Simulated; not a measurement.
# B2Ga4S8, PBE: a self-consistent calculation at fixed positions

Program: an electronic-structure code (development build), plane waves with its own PAW datasets. The cell is a known structure type with other elements put in, then strained and with its atoms displaced. It was generated, and needn't be a real material.

## Input

Lengths are in Å, energies in eV and positions fractional. Keys for the starting density, mixing and convergence are left out.

```yaml
crystal:
  lattice:
    - [0.096641, 4.876391, 4.977629]
    - [5.022112, -0.012188, 5.086458]
    - [4.950239, 4.913347, 0.059685]
  atoms:
    - { symbol: B, position: [0.015716, 0.999619, 0.000389] }
    - { symbol: B, position: [0.238163, 0.263175, 0.233066] }
    - { symbol: Ga, position: [0.613019, 0.622047, 0.632922] }
    - { symbol: Ga, position: [0.138098, 0.617522, 0.629983] }
    - { symbol: Ga, position: [0.605079, 0.645264, 0.126737] }
    - { symbol: Ga, position: [0.628238, 0.12096, 0.624764] }
    - { symbol: S, position: [0.390384, 0.395061, 0.366854] }
    - { symbol: S, position: [0.406087, 0.867771, 0.866289] }
    - { symbol: S, position: [0.39201, 0.362428, 0.848785] }
    - { symbol: S, position: [0.87349, 0.393923, 0.87899] }
    - { symbol: S, position: [0.835195, 0.380253, 0.397556] }
    - { symbol: S, position: [0.873894, 0.860395, 0.867424] }
    - { symbol: S, position: [0.355, 0.865879, 0.382024] }
    - { symbol: S, position: [0.863755, 0.868429, 0.396892] }
kpoints:
  mp_grid: { grid: [3, 3, 3], shift: [0.5, 0.5, 0.0] }
magnetization:
  spin_polarized: false
scf:
  occupations: { method: fermi_dirac }
  lower_state_search: "off"
hamiltonian:
  pseudopotentials: { kind: paw }
  xc: pbe
basis:
  ecutwfc: 420
```

## Result

- Free energy: -22660.6153 eV per cell, -1618.6154 eV per atom (its zero depends on the PAW datasets)
- Energy extrapolated to zero smearing: -22660.5521 eV per cell
- Valence electrons: 106
- k-points at the start of the run: 14
- Spin: not polarised

Electrons near each atom are the smooth valence density's integral over a sphere (radii in Å: B 1.15, Ga 1.40, S 1.32). The spheres may overlap, only waves up to 11 Å⁻¹ are summed, and the values aren't ionic charges.

| Atom | Electrons |
|---|---|
| B 1 | 2.25 |
| B 2 | 2.24 |
| Ga 3 | 12.21 |
| Ga 4 | 12.37 |
| Ga 5 | 12.40 |
| Ga 6 | 12.42 |
| S 7 | 5.39 |
| S 8 | 5.48 |
| S 9 | 5.47 |
| S 10 | 5.36 |
| S 11 | 5.41 |
| S 12 | 5.39 |
| S 13 | 5.41 |
| S 14 | 5.37 |

Long-wave Fourier components of the smooth valence density, as its integral over the cell times exp(-iG·r), in electrons:

| h k l | d, Å | Re | Im |
|---|---|---|---|
| 0 1 0 | 5.784 | -14.8 | 16.0 |
| 1 1 1 | 5.766 | -18.2 | -16.3 |
| 0 0 1 | 5.676 | -14.8 | 16.1 |
| 1 0 0 | 5.619 | -17.7 | 13.5 |
| 1 1 0 | 5.000 | 2.13 | -0.03 |
| 0 1 1 | 4.936 | 1.17 | -0.11 |
| 1 0 1 | 4.901 | -0.42 | -0.54 |
| 1 2 1 | 3.574 | 3.26 | -1.51 |
| 0 1 -1 | 3.518 | 2.95 | 1.61 |
| 1 1 2 | 3.487 | 3.04 | -1.67 |
| 2 1 1 | 3.482 | 3.29 | 2.14 |
| 1 -1 0 | 3.469 | 2.84 | 3.33 |
| 1 0 -1 | 3.454 | 3.41 | -0.21 |
| 1 2 0 | 3.041 | 13.2 | 13.1 |

This state isn't known to be the ground state.
